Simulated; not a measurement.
# Cd2Ni6N2, PBE: a self-consistent calculation at fixed positions

Program: an electronic-structure code (development build), plane waves with its own PAW datasets. The cell is strained, with displaced atoms. It was generated, and needn't be a real material.

## Input

Lengths are in Å, energies in eV and positions fractional. Keys for the starting density, mixing and convergence are left out.

```yaml
crystal:
  lattice:
    - [3.705475, -0.066683, -3.814005]
    - [-0.039767, 3.726884, 0.026916]
    - [3.830283, -0.012851, 3.938813]
  atoms:
    - { symbol: Cd, position: [0.001343, 0.996395, 0.005336] }
    - { symbol: Cd, position: [0.500888, 0.004866, 0.506461] }
    - { symbol: Ni, position: [0.239396, 0.511021, 0.759903] }
    - { symbol: Ni, position: [0.745309, 0.502297, 0.256295] }
    - { symbol: Ni, position: [0.996373, 0.987117, 0.498143] }
    - { symbol: Ni, position: [0.502396, 0.99472, 0.999302] }
    - { symbol: Ni, position: [0.247896, 0.500375, 0.254309] }
    - { symbol: Ni, position: [0.750625, 0.50185, 0.746041] }
    - { symbol: "N", position: [0.999455, 0.505173, 0.501851] }
    - { symbol: "N", position: [0.494761, 0.494765, 0.996985] }
kpoints:
  mp_grid: { grid: [4, 5, 4], shift: [0.0, 0.0, 0.5] }
magnetization:
  spin_polarized: false
scf:
  occupations: { method: fermi_dirac }
  lower_state_search: "off"
hamiltonian:
  pseudopotentials: { kind: paw }
  xc: pbe
basis:
  ecutwfc: 420
```

## Result

- Free energy: -52315.5265 eV per cell, -5231.5526 eV per atom (its zero depends on the PAW datasets)
- Energy extrapolated to zero smearing: -52315.4215 eV per cell
- Valence electrons: 158
- k-points at the start of the run: 40
- Spin: not polarised

Electrons near each atom are the smooth valence density's integral over a sphere (radii in Å: Cd 1.40, Ni 1.38, N 1.02). The spheres may overlap, only waves up to 11 Å⁻¹ are summed, and the values aren't ionic charges.

| Atom | Electrons |
|---|---|
| Cd 1 | 19.09 |
| Cd 2 | 19.08 |
| Ni 3 | 18.39 |
| Ni 4 | 18.29 |
| Ni 5 | 18.45 |
| Ni 6 | 18.40 |
| Ni 7 | 18.17 |
| Ni 8 | 18.19 |
| N 9 | 5.19 |
| N 10 | 5.13 |

Long-wave Fourier components of the smooth valence density, as its integral over the cell times exp(-iG·r), in electrons:

| h k l | d, Å | Re | Im |
|---|---|---|---|
| 0 0 1 | 5.492 | -0.47 | 0.12 |
| 1 0 0 | 5.314 | 0.88 | 0.47 |
| 1 0 -1 | 3.874 | -6.66 | -1.87 |
| 1 0 1 | 3.766 | -6.83 | -2.07 |
| 0 1 0 | 3.726 | -6.85 | 3.04 |
| 0 1 -1 | 3.091 | 1.30 | -0.05 |
| 1 -1 0 | 3.088 | -1.38 | -1.15 |
| 0 1 1 | 3.076 | -0.39 | -0.17 |
| 1 1 0 | 3.015 | -0.19 | 2.18 |
| 0 0 2 | 2.746 | 5.33 | 1.32 |
| 1 -1 -1 | 2.706 | 4.79 | 5.82 |
| 1 -1 1 | 2.678 | 4.99 | -0.43 |
| 1 1 -1 | 2.666 | 4.91 | 0.87 |
| 2 0 0 | 2.657 | 4.97 | -2.64 |

This state isn't known to be the ground state.
